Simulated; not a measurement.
# AuI, r2SCAN: a self-consistent calculation at fixed positions

Program: an electronic-structure code (development build), plane waves with its own PAW datasets. The cell is a known structure type with other elements put in, at an estimated volume. It was generated, and needn't be a real material.

## Input

Lengths are in Å, energies in eV and positions fractional. Keys for the starting density, mixing and convergence are left out.

```yaml
crystal:
  lattice:
    - [0.0, 3.11765, 3.11765]
    - [3.11765, 0.0, 3.11765]
    - [3.11765, 3.11765, 0.0]
  atoms:
    - { symbol: Au, position: [0.0, 0.0, 0.0] }
    - { symbol: I, position: [0.5, 0.5, 0.5] }
kpoints:
  mp_grid: { grid: [5, 5, 5], shift: [0.0, 0.0, 0.0] }
magnetization:
  spin_polarized: false
scf:
  occupations: { method: gaussian, width: 0.0446 }
  lower_state_search: "off"
hamiltonian:
  pseudopotentials: { kind: paw }
  xc: r2scan
basis:
  ecutwfc: 500
```

## Result

- Free energy: -20691.0482 eV per cell, -10345.5241 eV per atom (its zero depends on the PAW datasets)
- Energy extrapolated to zero smearing: -20691.0460 eV per cell
- Valence electrons: 36
- k-points at the start of the run: 10
- Spin: not polarised

Electrons near each atom are the smooth valence density's integral over a sphere (radii in Å: Au 1.40, I 1.40). The spheres may overlap, only waves up to 11 Å⁻¹ are summed, and the values aren't ionic charges.

| Atom | Electrons |
|---|---|
| Au 1 | 17.61 |
| I 2 | 14.99 |

Long-wave Fourier components of the smooth valence density, as the integral over the cell of the density times exp(-iG·r), in electrons:

| h k l | d, Å | Re | Im |
|---|---|---|---|
| 0 0 1 | 3.600 | 1.90 | 0.00 |
| 0 1 0 | 3.600 | 1.90 | 0.00 |
| 1 0 0 | 3.600 | 1.90 | 0.00 |
| 1 1 1 | 3.600 | 1.90 | 0.00 |
| 0 1 1 | 3.118 | 22.5 | 0.00 |
| 1 0 1 | 3.118 | 22.5 | 0.00 |
| 1 1 0 | 3.118 | 22.5 | 0.00 |
| 0 1 -1 | 2.204 | 15.6 | 0.00 |
| 1 0 -1 | 2.204 | 15.6 | 0.00 |
| 1 1 2 | 2.204 | 15.6 | 0.00 |
| 1 2 1 | 2.204 | 15.6 | 0.00 |
| 1 -1 0 | 2.204 | 15.6 | 0.00 |
| 2 1 1 | 2.204 | 15.6 | 0.00 |
| 0 1 2 | 1.880 | 0.47 | 0.00 |

This state isn't known to be the ground state.
